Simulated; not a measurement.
# Br6Se2, PBE with spin-orbit coupling: a self-consistent calculation at fixed positions

Program: an electronic-structure code (development build), plane waves with its own PAW datasets. The cell is a known structure type with other elements put in, then strained and with its atoms displaced. It was generated, and needn't be a real material.

## Input

Lengths are in Å, energies in eV and positions fractional. Keys for the starting density, mixing and convergence are left out.

```yaml
crystal:
  lattice:
    - [6.389696, 0.00304, 0.000228]
    - [3.192199, -5.571795, -0.000961]
    - [2.061413, -0.000195, -6.092012]
  atoms:
    - { symbol: Br, position: [0.38561, 0.670616, 0.220043] }
    - { symbol: Br, position: [0.924599, 0.663539, 0.786402] }
    - { symbol: Br, position: [0.596521, 0.382948, 0.800395] }
    - { symbol: Br, position: [0.061155, 0.333918, 0.183525] }
    - { symbol: Se, position: [0.13874, 0.65949, 0.032348] }
    - { symbol: Se, position: [0.821638, 0.334792, 0.981594] }
    - { symbol: Br, position: [0.235048, 0.028354, 0.771469] }
    - { symbol: Br, position: [0.769354, 0.018531, 0.174358] }
kpoints:
  mp_grid: { grid: [4, 3, 3], shift: [0.5, 0.0, 0.5] }
magnetization:
  noncollinear: true
  spin_orbit: true
scf:
  occupations: { method: fermi_dirac }
hamiltonian:
  pseudopotentials: { kind: paw_fr }
  xc: pbe
basis:
  ecutwfc: 420
```

## Result

- Free energy: -27633.6108 eV per cell, -3454.2014 eV per atom (its zero depends on the PAW datasets)
- Energy extrapolated to zero smearing: -27633.5690 eV per cell
- Valence electrons: 74
- k-points at the start of the run: 18
- Spin: spinor wavefunctions, with every site's spin moment under 0.01 μB

Electrons near each atom are the smooth valence density's integral over a sphere (radii in Å: Br 1.40, Se 1.40). The spheres may overlap, only waves up to 11 Å⁻¹ are summed, and the values aren't ionic charges.

| Atom | Electrons |
|---|---|
| Br 1 | 6.20 |
| Br 2 | 6.20 |
| Br 3 | 6.57 |
| Br 4 | 6.32 |
| Se 5 | 15.32 |
| Se 6 | 15.81 |
| Br 7 | 6.11 |
| Br 8 | 6.28 |

Long-wave Fourier components of the smooth valence density, as its integral over the cell times exp(-iG·r), in electrons:

| h k l | d, Å | Re | Im |
|---|---|---|---|
| 0 0 1 | 6.092 | 37.6 | -0.42 |
| 0 1 0 | 5.573 | -15.9 | -0.73 |
| 1 0 0 | 5.321 | 17.2 | 1.63 |
| 1 1 0 | 5.317 | 14.0 | -0.14 |
| 1 0 1 | 4.720 | 11.3 | 2.32 |
| 1 1 1 | 4.718 | 16.9 | 0.32 |
| 0 1 1 | 4.113 | -10.1 | -1.58 |
| 0 1 -1 | 4.111 | -16.4 | -1.49 |
| 1 0 -1 | 3.544 | 16.8 | 3.99 |
| 1 1 -1 | 3.542 | 5.56 | 3.19 |
| 1 -1 0 | 3.168 | -21.9 | -2.34 |
| 1 2 0 | 3.165 | -24.4 | -2.86 |
| 2 1 1 | 3.141 | 14.1 | 4.79 |
| 0 0 2 | 3.046 | 6.51 | -3.54 |

This state isn't known to be the ground state.
